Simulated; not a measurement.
# CsScS2, r2SCANh: a self-consistent calculation at fixed positions

Program: an electronic-structure code (development build), plane waves with its own PAW datasets. The cell is a known structure type with other elements put in, then strained and with its atoms displaced. It was generated, and needn't be a real material.

## Input

Lengths are in Å, energies in eV and positions fractional. Keys for the starting density, mixing and convergence are left out.

```yaml
crystal:
  lattice:
    - [1.919348, 3.319598, 0.051776]
    - [-1.847683, 3.278223, -0.002327]
    - [0.082795, -2.142974, 7.416328]
  atoms:
    - { symbol: Cs, position: [0.993693, 0.00337, 0.997248] }
    - { symbol: Sc, position: [0.521093, 0.488041, 0.492143] }
    - { symbol: S, position: [0.237507, 0.208569, 0.671017] }
    - { symbol: S, position: [0.789629, 0.772627, 0.308208] }
kpoints:
  mp_grid: { grid: [3, 3, 1], shift: [0, 0, 0] }
magnetization:
  spin_polarized: false
scf:
  occupations: { method: fermi_dirac }
hamiltonian:
  pseudopotentials: { kind: paw }
  xc: r2scanh
basis:
  ecutwfc: 500
```

## Result

The hybrid ran on the mesh above. Its free energy and density were then corrected to a 6×6×3 mesh, by adding the change that an r2SCAN run showed between the two meshes.

- Free energy: -9645.4065 eV per cell, -2411.3516 eV per atom (its zero depends on the PAW datasets)
- Valence electrons: 32
- k-points at the start of the run: 5
- Spin: not polarised

Electrons near each atom are the smooth valence density's integral over a sphere (radii in Å: Cs 1.40, Sc 1.40, S 1.32). The spheres may overlap, only waves up to 11 Å⁻¹ are summed, and the values aren't ionic charges.

| Atom | Electrons |
|---|---|
| Cs 1 | 6.77 |
| Sc 2 | 9.55 |
| S 3 | 5.50 |
| S 4 | 5.51 |

Long-wave Fourier components of the smooth valence density, as its integral over the cell times exp(-iG·r), in electrons:

| h k l | d, Å | Re | Im |
|---|---|---|---|
| 0 0 1 | 7.430 | -6.91 | -0.65 |
| 0 0 2 | 3.715 | 6.74 | 0.25 |
| 1 0 0 | 3.280 | -2.06 | 0.94 |
| 1 1 -1 | 3.256 | -2.70 | 0.67 |
| 0 1 0 | 3.199 | -1.91 | -0.49 |
| 1 1 0 | 3.175 | 4.27 | -0.17 |
| 1 0 -1 | 3.137 | 4.04 | -0.26 |
| 0 1 -1 | 3.126 | 4.01 | 0.08 |
| 1 0 1 | 2.881 | 13.0 | -0.42 |
| 1 1 -2 | 2.820 | 12.7 | -1.64 |
| 0 1 1 | 2.780 | 12.1 | 1.19 |
| 1 1 1 | 2.670 | -0.32 | 0.26 |
| 0 1 -2 | 2.643 | -0.84 | -0.18 |
| 1 0 -2 | 2.613 | -0.68 | 0.71 |

This state isn't known to be the ground state.
